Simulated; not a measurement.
# Ca4Zn4As6, r2SCAN: a self-consistent calculation at fixed positions

Program: an electronic-structure code (development build), plane waves with its own PAW datasets. The cell is a slab in vacuum. It was generated, and needn't be a real material.

## Input

Lengths are in Å, energies in eV and positions fractional. Keys for the starting density, mixing and convergence are left out.

```yaml
crystal:
  lattice:
    - [4.028984, 0.0, 0.0]
    - [0.001903, 11.714456, 0.0]
    - [0.0, 0.0, 17.159988]
  atoms:
    - { symbol: Ca, position: [0.475333, 0.146071, 0.150763] }
    - { symbol: Ca, position: [0.012906, 0.472989, 0.181996] }
    - { symbol: Ca, position: [0.513226, 0.886346, 0.082065] }
    - { symbol: Ca, position: [0.026146, 0.721181, 0.282121] }
    - { symbol: Zn, position: [0.545435, 0.336278, 0.338129] }
    - { symbol: Zn, position: [0.060018, 0.284545, 0.034844] }
    - { symbol: Zn, position: [0.550097, 0.564962, 0.061361] }
    - { symbol: Zn, position: [0.090711, 0.015644, 0.283276] }
    - { symbol: As, position: [0.49655, 0.52903, 0.317743] }
    - { symbol: As, position: [0.966424, 0.070707, 0.049556] }
    - { symbol: As, position: [0.448609, 0.931581, 0.245997] }
    - { symbol: As, position: [0.025779, 0.705513, 0.116107] }
    - { symbol: As, position: [0.518148, 0.379111, 0.065525] }
    - { symbol: As, position: [0.963364, 0.214808, 0.272153] }
kpoints:
  mp_grid: { grid: [5, 2, 1], shift: [0.0, 0.0, 0.0] }
magnetization:
  spin_polarized: false
scf:
  occupations: { method: cold, width: 0.1006 }
  lower_state_search: "off"
hamiltonian:
  pseudopotentials: { kind: paw }
  xc: r2scan
basis:
  ecutwfc: 500
```

## Result

- Free energy: -49781.2184 eV per cell, -3555.8013 eV per atom (its zero depends on the PAW datasets)
- Energy extrapolated to zero smearing: -49781.2222 eV per cell
- Valence electrons: 178
- k-points at the start of the run: 6
- Spin: not polarised

Electrons near each atom are the smooth valence density's integral over a sphere (radii in Å: Ca 1.40, Zn 1.40, As 1.40). The spheres may overlap, only waves up to 11 Å⁻¹ are summed, and the values aren't ionic charges.

| Atom | Electrons |
|---|---|
| Ca 1 | 8.55 |
| Ca 2 | 8.43 |
| Ca 3 | 8.42 |
| Ca 4 | 8.36 |
| Zn 5 | 11.13 |
| Zn 6 | 11.36 |
| Zn 7 | 11.26 |
| Zn 8 | 12.08 |
| As 9 | 14.05 |
| As 10 | 14.10 |
| As 11 | 14.70 |
| As 12 | 14.07 |
| As 13 | 14.47 |
| As 14 | 14.09 |

Long-wave Fourier components of the smooth valence density, as its integral over the cell times exp(-iG·r), in electrons:

| h k l | d, Å | Re | Im |
|---|---|---|---|
| 0 0 1 | 17.160 | 61.0 | -123 |
| 0 1 0 | 11.714 | -5.03 | -19.4 |
| 0 1 1 | 9.675 | -7.67 | -6.64 |
| 0 1 -1 | 9.675 | 8.05 | -6.29 |
| 0 0 2 | 8.580 | -24.0 | -36.6 |
| 0 1 2 | 6.922 | -5.50 | -11.0 |
| 0 1 -2 | 6.922 | -18.1 | -3.93 |
| 0 2 0 | 5.857 | 9.52 | -0.73 |
| 0 0 3 | 5.720 | 40.4 | -14.9 |
| 0 2 1 | 5.543 | -2.12 | -11.8 |
| 0 2 -1 | 5.543 | 0.35 | 5.28 |
| 0 1 3 | 5.140 | -11.0 | 0.28 |
| 0 1 -3 | 5.140 | -6.42 | -42.5 |
| 0 2 2 | 4.838 | -12.5 | 4.40 |

This state isn't known to be the ground state.
